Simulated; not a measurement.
# As4Eu2, PBE: a self-consistent calculation at fixed positions

Program: an electronic-structure code (development build), plane waves with its own PAW datasets. The cell is a known structure type with other elements put in, then strained and with its atoms displaced. It was generated, and needn't be a real material.

## Input

Lengths are in Å, energies in eV and positions fractional. Keys for the starting density, mixing and convergence are left out.

```yaml
crystal:
  lattice:
    - [4.590864, 0.01767, -0.007275]
    - [-2.280129, 3.994822, -0.069104]
    - [-0.011507, -0.132857, 7.28847]
  atoms:
    - { symbol: As, position: [0.318758, 0.724514, 0.48652] }
    - { symbol: As, position: [0.628816, 0.26933, 0.903598] }
    - { symbol: As, position: [0.288733, 0.567183, 0.068009] }
    - { symbol: As, position: [0.65104, 0.302178, 0.526987] }
    - { symbol: Eu, position: [0.073238, 0.018991, 0.252251] }
    - { symbol: Eu, position: [0.084174, 0.024735, 0.74014] }
kpoints:
  mp_grid: { grid: [5, 5, 3], shift: [0.0, 0.5, 0.0] }
magnetization:
  spin_polarized: false
scf:
  occupations: { method: fermi_dirac }
  lower_state_search: "off"
hamiltonian:
  pseudopotentials: { kind: paw }
  xc: pbe
basis:
  ecutwfc: 420
```

## Result

- Free energy: -36946.3254 eV per cell, -6157.7209 eV per atom (its zero depends on the PAW datasets)
- Energy extrapolated to zero smearing: -36945.5917 eV per cell
- Valence electrons: 94
- k-points at the start of the run: 38
- Spin: not polarised

Electrons near each atom are the smooth valence density's integral over a sphere (radii in Å: As 1.40, Eu 1.40). The spheres may overlap, only waves up to 11 Å⁻¹ are summed, and the values aren't ionic charges.

| Atom | Electrons |
|---|---|
| As 1 | 14.23 |
| As 2 | 14.11 |
| As 3 | 14.02 |
| As 4 | 14.22 |
| Eu 5 | 14.88 |
| Eu 6 | 15.01 |

Long-wave Fourier components of the smooth valence density, as its integral over the cell times exp(-iG·r), in electrons:

| h k l | d, Å | Re | Im |
|---|---|---|---|
| 0 0 1 | 7.285 | -4.60 | 3.30 |
| 0 1 0 | 4.002 | 5.80 | -9.71 |
| 1 0 0 | 3.995 | -1.81 | -15.5 |
| 1 -1 0 | 3.969 | -3.87 | -8.88 |
| 0 0 2 | 3.642 | 10.6 | -0.86 |
| 0 1 -1 | 3.562 | -17.2 | -8.42 |
| 1 0 -1 | 3.534 | 12.2 | 2.75 |
| 1 -1 1 | 3.508 | 18.9 | 2.34 |
| 1 0 1 | 3.473 | -9.08 | -5.96 |
| 1 -1 -1 | 3.463 | -4.55 | 9.50 |
| 0 1 1 | 3.455 | 5.26 | -2.40 |
| 0 1 -2 | 2.744 | -34.8 | -2.95 |
| 1 0 -2 | 2.720 | -18.3 | 7.47 |
| 1 -1 2 | 2.705 | -22.1 | 2.95 |

This state isn't known to be the ground state.
